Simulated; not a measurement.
# AlMoSi, a composed functional: a self-consistent calculation at fixed positions

Program: an electronic-structure code (development build), plane waves with its own PAW datasets. The cell is a known structure type with other elements put in, then strained and with its atoms displaced. It was generated, and needn't be a real material.

## Input

Lengths are in Å, energies in eV and positions fractional. Keys for the starting density, mixing and convergence are left out.

```yaml
crystal:
  lattice:
    - [0.049714, 3.209697, 3.12278]
    - [2.97974, 0.136459, 3.036036]
    - [2.961364, 3.104576, 0.154834]
  atoms:
    - { symbol: Al, position: [0.995453, 0.014995, 0.98751] }
    - { symbol: Mo, position: [0.5062, 0.502891, 0.485513] }
    - { symbol: Si, position: [0.237653, 0.284658, 0.250733] }
kpoints:
  mp_grid: { grid: [5, 5, 5], shift: [0.0, 0.0, 0.5] }
magnetization:
  spin_polarized: false
scf:
  occupations: { method: fermi_dirac }
  lower_state_search: "off"
hamiltonian:
  pseudopotentials: { kind: paw }
  xc: { exchange: r2scan, correlation: pbesol }
basis:
  ecutwfc: 500
```

## Result

- Free energy: -6157.6251 eV per cell, -2052.5417 eV per atom (its zero depends on the PAW datasets)
- Energy extrapolated to zero smearing: -6157.5837 eV per cell
- Valence electrons: 21
- k-points at the start of the run: 63
- Spin: not polarised

Electrons near each atom are the smooth valence density's integral over a sphere (radii in Å: Al 1.40, Mo 1.40, Si 1.40). The spheres may overlap, only waves up to 11 Å⁻¹ are summed, and the values aren't ionic charges.

| Atom | Electrons |
|---|---|
| Al 1 | 2.11 |
| Mo 2 | 12.60 |
| Si 3 | 3.74 |

Long-wave Fourier components of the smooth valence density, as its integral over the cell times exp(-iG·r), in electrons:

| h k l | d, Å | Re | Im |
|---|---|---|---|
| 1 1 1 | 3.604 | -7.98 | 1.40 |
| 1 0 0 | 3.524 | -7.99 | -1.25 |
| 0 1 0 | 3.399 | -8.32 | -1.41 |
| 0 0 1 | 3.369 | -7.90 | -2.22 |
| 1 0 1 | 3.082 | 7.27 | 0.38 |
| 1 1 0 | 2.994 | 7.07 | -0.30 |
| 0 1 1 | 2.945 | 6.91 | 0.82 |
| 2 1 1 | 2.238 | 5.41 | -0.04 |
| 1 1 2 | 2.139 | 4.84 | 0.58 |
| 1 2 1 | 2.123 | 4.81 | 0.05 |
| 1 -1 0 | 2.119 | 4.80 | -0.08 |
| 1 0 -1 | 2.077 | 4.49 | -0.59 |
| 0 1 -1 | 2.067 | 4.52 | -0.50 |
| 2 1 2 | 1.896 | -4.04 | -0.17 |

This state isn't known to be the ground state.
